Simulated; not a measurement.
# C2H6, r2SCAN: a self-consistent calculation at fixed positions

Program: an electronic-structure code (development build), plane waves with its own PAW datasets. The system is an isolated atom, molecule or cluster in a periodic box.

## Input

Lengths are in Å, energies in eV and positions fractional. Keys for the starting density, mixing and convergence are left out.

```yaml
crystal:
  lattice:
    - [11.717531, 0.0, 0.0]
    - [0.0, 12.408095, 0.0]
    - [0.0, 0.0, 12.471579]
  atoms:
    - { symbol: C, position: [0.517743232, 0.554113003, 0.462676678] }
    - { symbol: C, position: [0.481172848, 0.465755034, 0.553708213] }
    - { symbol: H, position: [0.543821827, 0.509410232, 0.39493026] }
    - { symbol: H, position: [0.438795771, 0.601243704, 0.446233569] }
    - { symbol: H, position: [0.579655147, 0.603049132, 0.497114877] }
    - { symbol: H, position: [0.445829591, 0.396950868, 0.514328845] }
    - { symbol: H, position: [0.556274994, 0.452634674, 0.596602832] }
    - { symbol: H, position: [0.420344853, 0.505326539, 0.60506974] }
kpoints:
  mp_grid: { grid: [1, 1, 1], shift: [0.0, 0.0, 0.0] }
magnetization:
  spin_polarized: false
scf:
  occupations: { method: fermi_dirac, width: 0.0206 }
  lower_state_search: "off"
hamiltonian:
  pseudopotentials: { kind: paw }
  xc: r2scan
basis:
  ecutwfc: 500
```

## Result

- Free energy: -600.2708 eV per cell, -75.0338 eV per atom (its zero depends on the PAW datasets)
- Energy extrapolated to zero smearing: -600.2708 eV per cell
- Valence electrons: 14
- k-points at the start of the run: 1
- Spin: not polarised

Electrons near each atom are the smooth valence density's integral over a sphere (radii in Å: C 1.06, H 0.66). The spheres may overlap, only waves up to 11 Å⁻¹ are summed, and the values aren't ionic charges.

| Atom | Electrons |
|---|---|
| C 1 | 4.58 |
| C 2 | 4.60 |
| H 3 | 0.92 |
| H 4 | 0.86 |
| H 5 | 0.95 |
| H 6 | 0.91 |
| H 7 | 0.95 |
| H 8 | 0.90 |

Long-wave Fourier components of the smooth valence density, as its integral over the cell times exp(-iG·r), in electrons:

| h k l | d, Å | Re | Im |
|---|---|---|---|
| 0 0 1 | 12.472 | -12.6 | 0.68 |
| 0 1 0 | 12.408 | -12.7 | 0.85 |
| 1 0 0 | 11.717 | -13.1 | -0.12 |
| 0 1 1 | 8.796 | 12.4 | -1.54 |
| 0 1 -1 | 8.796 | 10.4 | -0.13 |
| 1 0 1 | 8.540 | 12.2 | -0.51 |
| 1 0 -1 | 8.540 | 11.4 | 0.69 |
| 1 1 0 | 8.519 | 11.4 | -0.65 |
| 1 -1 0 | 8.519 | 12.2 | 0.86 |
| 1 1 1 | 7.035 | -11.6 | 1.29 |
| 1 1 -1 | 7.035 | -8.88 | 0.05 |
| 1 -1 1 | 7.035 | -10.5 | -0.20 |
| 1 -1 -1 | 7.035 | -11.6 | -1.47 |
| 0 0 2 | 6.236 | 9.19 | -1.02 |

This state isn't known to be the ground state.
